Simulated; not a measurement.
# NiSe, HSE06: a self-consistent calculation at fixed positions

Program: an electronic-structure code (development build), plane waves with its own PAW datasets. The cell is a known structure type with other elements put in, at an estimated volume. It was generated, and needn't be a real material.

## Input

Lengths are in Å, energies in eV and positions fractional. Keys for the starting density, mixing and convergence are left out.

```yaml
crystal:
  lattice:
    - [0.0, 2.699783, 2.699783]
    - [2.699783, 0.0, 2.699783]
    - [2.699783, 2.699783, 0.0]
  atoms:
    - { symbol: Ni, position: [0.25, 0.25, 0.25], spin: 2.0 }
    - { symbol: Se, position: [0.0, 0.0, 0.0] }
kpoints:
  mp_grid: { grid: [6, 6, 6], shift: [0, 0, 0] }
magnetization:
  spin_polarized: true
scf:
  occupations: { method: fermi_dirac, width: 0.0176 }
hamiltonian:
  pseudopotentials: { kind: paw }
  xc: hse06
basis:
  ecutwfc: 420
```

## Result

- Free energy: -11308.8123 eV per cell, -5654.4062 eV per atom (its zero depends on the PAW datasets)
- Energy extrapolated to zero smearing: -11308.8121 eV per cell
- Valence electrons: 34
- k-points at the start of the run: 16
- Spin: collinear
- Total spin moment of the cell: about 2.0 μB

Electrons near each atom are the smooth valence density's integral over a sphere (radii in Å: Ni 1.38, Se 1.40). The spheres may overlap, only waves up to 11 Å⁻¹ are summed, and the values aren't ionic charges. The spin moments are the program's own, from other spheres that don't overlap.

| Atom | Electrons | Spin moment, μB |
|---|---|---|
| Ni 1 | 17.56 | 1.62 |
| Se 2 | 15.37 | 0.16 |

Long-wave Fourier components of the smooth valence density, as the integral over the cell of the density times exp(-iG·r), in electrons:

| h k l | d, Å | Re | Im |
|---|---|---|---|
| 0 0 1 | 3.117 | 11.2 | -13.7 |
| 0 1 0 | 3.117 | 11.2 | -13.7 |
| 1 0 0 | 3.117 | 11.2 | -13.7 |
| 1 1 1 | 3.117 | 11.2 | 13.7 |
| 0 1 1 | 2.700 | -2.64 | -0.03 |
| 1 0 1 | 2.700 | -2.64 | -0.04 |
| 1 1 0 | 2.700 | -2.64 | 0.03 |
| 0 1 -1 | 1.909 | 17.4 | -0.01 |
| 1 0 -1 | 1.909 | 17.4 | -0.01 |
| 1 1 2 | 1.909 | 17.4 | 0.01 |
| 1 2 1 | 1.909 | 17.5 | 0.00 |
| 1 -1 0 | 1.909 | 17.5 | 0.00 |
| 2 1 1 | 1.909 | 17.5 | 0.00 |
| 0 1 2 | 1.628 | 6.15 | 8.58 |

This state isn't known to be the ground state.
